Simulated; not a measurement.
# Lu2Tl6, a composed functional: a self-consistent calculation at fixed positions

Program: an electronic-structure code (development build), plane waves with its own PAW datasets. The cell is strained, with displaced atoms. It was generated, and needn't be a real material.

## Input

Lengths are in Å, energies in eV and positions fractional. Keys for the starting density, mixing and convergence are left out.

```yaml
crystal:
  lattice:
    - [9.156245, -0.015832, -0.015266]
    - [-0.007916, 4.574974, 0.00209]
    - [-0.007633, 0.00209, 4.551822]
  atoms:
    - { symbol: Lu, position: [0.995423, 0.029539, 0.006036] }
    - { symbol: Lu, position: [0.487212, 0.98183, 0.99762] }
    - { symbol: Tl, position: [0.017886, 0.519838, 0.504929] }
    - { symbol: Tl, position: [0.496295, 0.474515, 0.524918] }
    - { symbol: Tl, position: [0.249412, 0.984568, 0.475216] }
    - { symbol: Tl, position: [0.726421, 0.976278, 0.517897] }
    - { symbol: Tl, position: [0.252277, 0.481621, 0.99091] }
    - { symbol: Tl, position: [0.761842, 0.499446, 0.994743] }
kpoints:
  mp_grid: { grid: [2, 4, 4], shift: [0.0, 0.5, 0.5] }
magnetization:
  spin_polarized: false
scf:
  occupations: { method: fermi_dirac }
  lower_state_search: "off"
hamiltonian:
  pseudopotentials: { kind: paw }
  xc: { exchange: { rpbe: 0.58, pbe: 0.42 }, correlation: pbe }
basis:
  ecutwfc: 420
```

## Result

- Free energy: -98195.6942 eV per cell, -12274.4618 eV per atom (its zero depends on the PAW datasets)
- Energy extrapolated to zero smearing: -98195.6541 eV per cell
- Valence electrons: 128
- k-points at the start of the run: 16
- Spin: not polarised

Electrons near each atom are the smooth valence density's integral over a sphere (radii in Å: Lu 1.40, Tl 1.40). The spheres may overlap, only waves up to 11 Å⁻¹ are summed, and the values aren't ionic charges.

| Atom | Electrons |
|---|---|
| Lu 1 | 22.83 |
| Lu 2 | 22.86 |
| Tl 3 | 11.42 |
| Tl 4 | 11.43 |
| Tl 5 | 11.44 |
| Tl 6 | 11.39 |
| Tl 7 | 11.44 |
| Tl 8 | 11.39 |

Long-wave Fourier components of the smooth valence density, as its integral over the cell times exp(-iG·r), in electrons:

| h k l | d, Å | Re | Im |
|---|---|---|---|
| 1 0 0 | 9.156 | -1.01 | -3.01 |
| 2 0 0 | 4.578 | 22.1 | 1.65 |
| 0 1 0 | 4.575 | 21.7 | -0.60 |
| 0 0 1 | 4.552 | 22.4 | 1.77 |
| 1 -1 0 | 4.098 | -0.92 | 3.57 |
| 1 1 0 | 4.087 | -3.06 | -3.61 |
| 1 0 -1 | 4.081 | 3.87 | 2.53 |
| 1 0 1 | 4.071 | -0.27 | -2.11 |
| 2 -1 0 | 3.242 | 20.2 | 4.10 |
| 2 0 -1 | 3.233 | 20.1 | 8.07 |
| 2 1 0 | 3.231 | 21.1 | -0.85 |
| 0 1 1 | 3.228 | 20.4 | -6.47 |
| 0 1 -1 | 3.225 | 20.3 | -0.96 |
| 2 0 1 | 3.223 | 20.5 | 9.38 |

This state isn't known to be the ground state.
